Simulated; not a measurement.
# S4GaAlCd, a composed functional: a self-consistent calculation at fixed positions

Program: an electronic-structure code (development build), plane waves with its own PAW datasets. The cell is a known structure type with other elements put in, then strained and with its atoms displaced. It was generated, and needn't be a real material.

## Input

Lengths are in Å, energies in eV and positions fractional. Keys for the starting density, mixing and convergence are left out.

```yaml
crystal:
  lattice:
    - [3.865163, -0.000797, -0.031986]
    - [-1.933272, 3.362937, 0.002015]
    - [-0.103965, -0.052462, 12.43213]
  atoms:
    - { symbol: S, position: [0.003637, 0.006361, 0.337484] }
    - { symbol: S, position: [0.338157, 0.656852, 0.105388] }
    - { symbol: Ga, position: [0.344376, 0.665291, 0.282303] }
    - { symbol: Al, position: [0.337858, 0.671849, 0.803092] }
    - { symbol: Cd, position: [0.008463, 0.001038, 0.540242] }
    - { symbol: S, position: [0.667318, 0.318568, 0.92179] }
    - { symbol: S, position: [0.335716, 0.678314, 0.60942] }
kpoints:
  mp_grid: { grid: [5, 5, 2], shift: [0.0, 0.5, 0.5] }
magnetization:
  spin_polarized: false
scf:
  occupations: { method: fermi_dirac }
  lower_state_search: "off"
hamiltonian:
  pseudopotentials: { kind: paw }
  xc: { exchange: { rpbe: 0.14, rpw86: 0.86 }, correlation: lyp }
basis:
  ecutwfc: 420
```

## Result

- Free energy: -16316.5250 eV per cell, -2330.9321 eV per atom (its zero depends on the PAW datasets)
- Energy extrapolated to zero smearing: -16316.4825 eV per cell
- Valence electrons: 60
- k-points at the start of the run: 25
- Spin: not polarised

Electrons near each atom are the smooth valence density's integral over a sphere (radii in Å: S 1.32, Ga 1.40, Al 1.40, Cd 1.40). The spheres may overlap, only waves up to 11 Å⁻¹ are summed, and the values aren't ionic charges.

| Atom | Electrons |
|---|---|
| S 1 | 5.48 |
| S 2 | 5.16 |
| Ga 3 | 12.32 |
| Al 4 | 1.78 |
| Cd 5 | 19.00 |
| S 6 | 5.05 |
| S 7 | 5.59 |

Long-wave Fourier components of the smooth valence density, as its integral over the cell times exp(-iG·r), in electrons:

| h k l | d, Å | Re | Im |
|---|---|---|---|
| 0 0 1 | 12.431 | -18.2 | -7.08 |
| 0 0 2 | 6.215 | 6.20 | -4.21 |
| 0 0 3 | 4.144 | -2.28 | 22.2 |
| 0 1 0 | 3.362 | 8.02 | 11.3 |
| 1 -1 0 | 3.352 | 8.23 | 11.5 |
| 1 0 0 | 3.350 | 7.04 | -12.0 |
| 0 1 -1 | 3.253 | -24.2 | -8.79 |
| 1 0 -1 | 3.250 | -7.41 | -0.57 |
| 1 -1 -1 | 3.244 | -25.0 | -6.41 |
| 0 1 1 | 3.239 | -7.23 | 1.06 |
| 1 -1 1 | 3.228 | -6.39 | 0.60 |
| 1 0 1 | 3.220 | -23.7 | 9.49 |
| 0 0 4 | 3.108 | 5.51 | -21.0 |
| 1 0 -2 | 2.972 | 17.5 | 11.5 |

This state isn't known to be the ground state.
